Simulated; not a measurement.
# OH2, a composed functional: a self-consistent calculation at fixed positions

Program: an electronic-structure code (development build), plane waves with its own PAW datasets. The system is an isolated atom, molecule or cluster in a periodic box.

## Input

Lengths are in Å, energies in eV and positions fractional. Keys for the starting density, mixing and convergence are left out.

```yaml
crystal:
  lattice:
    - [10.020709, 0.0, 0.0]
    - [0.0, 10.133122, 0.0]
    - [0.0, 0.0, 9.31097]
  atoms:
    - { symbol: O, position: [0.538687116, 0.528972268, 0.501155265] }
    - { symbol: H, position: [0.446987748, 0.557970954, 0.481059848] }
    - { symbol: H, position: [0.553012252, 0.442029046, 0.518940152] }
kpoints:
  mp_grid: { grid: [1, 1, 1], shift: [0.0, 0.0, 0.0] }
magnetization:
  spin_polarized: false
scf:
  occupations: { method: fermi_dirac }
  lower_state_search: "off"
hamiltonian:
  pseudopotentials: { kind: paw }
  xc:
    exchange: { pbe: { weight: 1.0, kappa: 0.919, mu: 0.1885 } }
    correlation: lyp
basis:
  ecutwfc: 420
```

## Result

- Free energy: -597.2855 eV per cell, -199.0952 eV per atom (its zero depends on the PAW datasets)
- Energy extrapolated to zero smearing: -597.2855 eV per cell
- Valence electrons: 8
- k-points at the start of the run: 1
- Spin: not polarised

Electrons near each atom are the smooth valence density's integral over a sphere (radii in Å: O 0.95, H 0.66). The spheres may overlap, only waves up to 11 Å⁻¹ are summed, and the values aren't ionic charges.

| Atom | Electrons |
|---|---|
| O 1 | 5.99 |
| H 2 | 1.00 |
| H 3 | 1.21 |

Long-wave Fourier components of the smooth valence density, as its integral over the cell times exp(-iG·r), in electrons:

| h k l | d, Å | Re | Im |
|---|---|---|---|
| 0 1 0 | 10.133 | -7.54 | 1.17 |
| 1 0 0 | 10.021 | -7.46 | 1.55 |
| 0 0 1 | 9.311 | -7.63 | 0.05 |
| 1 1 0 | 7.125 | 6.88 | -2.56 |
| 1 -1 0 | 7.125 | 7.21 | -0.38 |
| 0 1 1 | 6.856 | 7.23 | -1.16 |
| 0 1 -1 | 6.856 | 7.18 | -1.07 |
| 1 0 1 | 6.821 | 7.09 | -1.53 |
| 1 0 -1 | 6.821 | 7.17 | -1.43 |
| 1 1 1 | 5.658 | -6.56 | 2.48 |
| 1 1 -1 | 5.658 | -6.59 | 2.41 |
| 1 -1 1 | 5.658 | -6.83 | 0.41 |
| 1 -1 -1 | 5.658 | -6.95 | 0.32 |
| 0 2 0 | 5.067 | 6.33 | -2.07 |

This state isn't known to be the ground state.
